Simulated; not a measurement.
# O3MnCa, a composed functional: a self-consistent calculation at fixed positions

Program: an electronic-structure code (development build), plane waves with its own PAW datasets. The cell is a known structure type with other elements put in, at an estimated volume. It was generated, and needn't be a real material.

## Input

Lengths are in Å, energies in eV and positions fractional. Keys for the starting density, mixing and convergence are left out.

```yaml
crystal:
  lattice:
    - [3.949311, 0.0, 0.0]
    - [0.0, 3.949311, 0.0]
    - [0.0, 0.0, 3.949311]
  atoms:
    - { symbol: O, position: [0.5, 0.5, 0.0] }
    - { symbol: O, position: [0.0, 0.5, 0.5] }
    - { symbol: O, position: [0.5, 0.0, 0.5] }
    - { symbol: Mn, position: [0.5, 0.5, 0.5], spin: 4.5 }
    - { symbol: Ca, position: [0.0, 0.0, 0.0] }
kpoints:
  mp_grid: { grid: [5, 5, 5], shift: [0, 0, 0] }
magnetization:
  spin_polarized: true
scf:
  occupations: { method: cold, width: 0.0437 }
hamiltonian:
  pseudopotentials: { kind: paw }
  xc:
    exchange: pbe
    correlation: pbe
    exx: { coeff: 0.149, omega: 0.17 }
basis:
  ecutwfc: 420
```

## Result

- Free energy: -7420.3345 eV per cell, -1484.0669 eV per atom (its zero depends on the PAW datasets)
- Energy extrapolated to zero smearing: -7420.3347 eV per cell
- Valence electrons: 43
- k-points at the start of the run: 10
- Spin: collinear
- Total spin moment of the cell: about 3.2 μB

Electrons near each atom are the smooth valence density's integral over a sphere (radii in Å: O 0.95, Mn 1.40, Ca 1.40). The spheres may overlap, only waves up to 11 Å⁻¹ are summed, and the values aren't ionic charges. The spin moments are the program's own, from other spheres that don't overlap.

| Atom | Electrons | Spin moment, μB |
|---|---|---|
| O 1 | 5.65 | 0.05 |
| O 2 | 5.65 | 0.05 |
| O 3 | 5.65 | 0.05 |
| Mn 4 | 15.03 | 2.75 |
| Ca 5 | 8.26 | 0.00 |

Long-wave Fourier components of the smooth valence density, as its integral over the cell times exp(-iG·r), in electrons:

| h k l | d, Å | Re | Im |
|---|---|---|---|
| 0 0 1 | 3.949 | -10.0 | 0.00 |
| 0 1 0 | 3.949 | -10.0 | 0.00 |
| 1 0 0 | 3.949 | -10.0 | 0.00 |
| 0 1 1 | 2.793 | 10.6 | 0.00 |
| 0 1 -1 | 2.793 | 10.6 | 0.00 |
| 1 0 1 | 2.793 | 10.6 | 0.00 |
| 1 0 -1 | 2.793 | 10.6 | 0.00 |
| 1 1 0 | 2.793 | 10.6 | 0.00 |
| 1 -1 0 | 2.793 | 10.6 | 0.00 |
| 1 1 1 | 2.280 | 6.54 | 0.00 |
| 1 1 -1 | 2.280 | 6.54 | 0.00 |
| 1 -1 1 | 2.280 | 6.54 | 0.00 |
| 1 -1 -1 | 2.280 | 6.54 | 0.00 |
| 0 0 2 | 1.975 | 19.6 | 0.00 |

This state isn't known to be the ground state.
